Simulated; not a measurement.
# Au2Sb2Ce, r2SCAN: a self-consistent calculation at fixed positions

Program: an electronic-structure code (development build), plane waves with its own PAW datasets. The cell is a known structure type with other elements put in, at an estimated volume. It was generated, and needn't be a real material.

## Input

Lengths are in Å, energies in eV and positions fractional. Keys for the starting density, mixing and convergence are left out.

```yaml
crystal:
  lattice:
    - [2.302606, 3.988228, 0.0]
    - [-2.302606, 3.988228, 0.0]
    - [0.0, 0.0, 7.525444]
  atoms:
    - { symbol: Au, position: [0.3333, 0.3334, 0.6297] }
    - { symbol: Au, position: [0.6667, 0.6666, 0.3703] }
    - { symbol: Sb, position: [0.3333, 0.3334, 0.2387] }
    - { symbol: Sb, position: [0.6667, 0.6666, 0.7613] }
    - { symbol: Ce, position: [0.0, 0.0, 0.0] }
kpoints:
  mp_grid: { grid: [5, 5, 3], shift: [0.0, 0.0, 0.0] }
magnetization:
  spin_polarized: false
scf:
  occupations: { method: fermi_dirac }
  lower_state_search: standard
hamiltonian:
  pseudopotentials: { kind: paw }
  xc: r2scan
basis:
  ecutwfc: 500
```

## Result

- Free energy: -45917.2956 eV per cell, -9183.4591 eV per atom (its zero depends on the PAW datasets)
- Energy extrapolated to zero smearing: -45917.2134 eV per cell
- Valence electrons: 80
- k-points at the start of the run: 24
- Spin: not polarised

Electrons near each atom are the smooth valence density's integral over a sphere (radii in Å: Au 1.40, Sb 1.40, Ce 1.40). The spheres may overlap, only waves up to 11 Å⁻¹ are summed, and the values aren't ionic charges.

| Atom | Electrons |
|---|---|
| Au 1 | 17.76 |
| Au 2 | 17.76 |
| Sb 3 | 13.17 |
| Sb 4 | 13.17 |
| Ce 5 | 9.26 |

Long-wave Fourier components of the smooth valence density, as its integral over the cell times exp(-iG·r), in electrons:

| h k l | d, Å | Re | Im |
|---|---|---|---|
| 0 0 1 | 7.525 | -12.1 | 0.00 |
| 0 1 0 | 3.988 | -18.6 | 0.00 |
| 1 0 0 | 3.988 | -18.5 | 0.00 |
| 1 1 0 | 3.988 | -18.5 | 0.00 |
| 0 0 2 | 3.763 | -16.1 | 0.00 |
| 0 1 1 | 3.524 | 13.4 | 0.00 |
| 0 1 -1 | 3.524 | 14.6 | 0.00 |
| 1 0 1 | 3.524 | 13.4 | 0.00 |
| 1 0 -1 | 3.524 | 14.6 | 0.00 |
| 1 1 1 | 3.524 | 14.6 | 0.00 |
| 1 1 -1 | 3.524 | 13.4 | 0.00 |
| 0 1 2 | 2.737 | -8.04 | 0.00 |
| 0 1 -2 | 2.737 | 33.3 | 0.00 |
| 1 0 2 | 2.737 | -8.06 | 0.00 |

This state isn't known to be the ground state.
